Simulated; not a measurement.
# Ag2F6Rb2Zn6P4, PBE: a self-consistent calculation at fixed positions

Program: an electronic-structure code (development build), plane waves with its own PAW datasets. The cell is a stack of two films. It was generated, and needn't be a real material.

## Input

Lengths are in Å, energies in eV and positions fractional. Keys for the starting density, mixing and convergence are left out.

```yaml
crystal:
  lattice:
    - [5.950555, -0.017222, 0.0467]
    - [-0.20167, 5.694916, 0.01171]
    - [0.083729, 0.023613, 10.465594]
  atoms:
    - { symbol: Ag, position: [0.803817, 0.447406, 0.118071] }
    - { symbol: Ag, position: [0.311799, 0.90107, 0.100568] }
    - { symbol: F, position: [0.072087, 0.678696, 0.111747] }
    - { symbol: F, position: [0.602497, 0.161518, 0.101009] }
    - { symbol: Rb, position: [0.318571, 0.403547, 0.330508] }
    - { symbol: Rb, position: [0.838829, 0.919711, 0.336607] }
    - { symbol: F, position: [0.823569, 0.402091, 0.308821] }
    - { symbol: F, position: [0.554684, 0.699627, 0.114182] }
    - { symbol: F, position: [0.316089, 0.953348, 0.347862] }
    - { symbol: F, position: [0.101437, 0.129361, 0.095339] }
    - { symbol: Zn, position: [0.530478, 0.45356, 0.689153] }
    - { symbol: Zn, position: [0.041291, 0.450502, 0.688346] }
    - { symbol: Zn, position: [0.532931, 0.976242, 0.931049] }
    - { symbol: Zn, position: [0.517842, 0.462257, 0.930295] }
    - { symbol: Zn, position: [0.006929, 0.993755, 0.941988] }
    - { symbol: Zn, position: [0.043217, 0.951768, 0.698615] }
    - { symbol: P, position: [0.2792, 0.696047, 0.553062] }
    - { symbol: P, position: [0.786817, 0.732415, 0.798489] }
    - { symbol: P, position: [0.286273, 0.223193, 0.817298] }
    - { symbol: P, position: [0.761461, 0.200269, 0.548371] }
kpoints:
  mp_grid: { grid: [3, 3, 2], shift: [0.0, 0.5, 0.0] }
magnetization:
  spin_polarized: false
scf:
  occupations: { method: fermi_dirac }
  lower_state_search: "off"
hamiltonian:
  pseudopotentials: { kind: paw }
  xc: pbe
basis:
  ecutwfc: 420
```

## Result

- Free energy: -49496.5176 eV per cell, -2474.8259 eV per atom (its zero depends on the PAW datasets)
- Energy extrapolated to zero smearing: -49496.4255 eV per cell
- Valence electrons: 190
- k-points at the start of the run: 10
- Spin: not polarised

Electrons near each atom are the smooth valence density's integral over a sphere (radii in Å: Ag 1.40, F 0.96, Rb 1.40, Zn 1.40, P 1.39). The spheres may overlap, only waves up to 11 Å⁻¹ are summed, and the values aren't ionic charges.

| Atom | Electrons |
|---|---|
| Ag 1 | 18.43 |
| Ag 2 | 19.16 |
| F 3 | 6.80 |
| F 4 | 6.73 |
| Rb 5 | 7.51 |
| Rb 6 | 7.51 |
| F 7 | 6.70 |
| F 8 | 6.78 |
| F 9 | 6.65 |
| F 10 | 6.82 |
| Zn 11 | 11.44 |
| Zn 12 | 11.33 |
| Zn 13 | 11.56 |
| Zn 14 | 11.29 |
| Zn 15 | 11.55 |
| Zn 16 | 11.46 |
| P 17 | 4.29 |
| P 18 | 4.69 |
| P 19 | 4.82 |
| P 20 | 4.15 |

Long-wave Fourier components of the smooth valence density, as its integral over the cell times exp(-iG·r), in electrons:

| h k l | d, Å | Re | Im |
|---|---|---|---|
| 0 0 1 | 10.464 | 48.7 | -8.77 |
| 1 0 0 | 5.946 | -0.64 | -1.58 |
| 0 1 0 | 5.694 | 2.89 | -0.02 |
| 0 0 2 | 5.232 | -2.86 | -32.0 |
| 1 0 1 | 5.205 | -9.38 | 6.76 |
| 1 0 -1 | 5.134 | -16.0 | -0.19 |
| 0 1 1 | 5.011 | 18.3 | 1.23 |
| 0 1 -1 | 4.992 | 10.1 | 9.74 |
| 1 -1 0 | 4.194 | -4.10 | -26.9 |
| 1 1 0 | 4.036 | 22.7 | -26.3 |
| 1 0 2 | 3.959 | -16.0 | -13.7 |
| 1 -1 1 | 3.903 | -13.7 | 12.4 |
| 1 0 -2 | 3.897 | -13.0 | 11.2 |
| 1 -1 -1 | 3.882 | 3.53 | -45.0 |

This state isn't known to be the ground state.
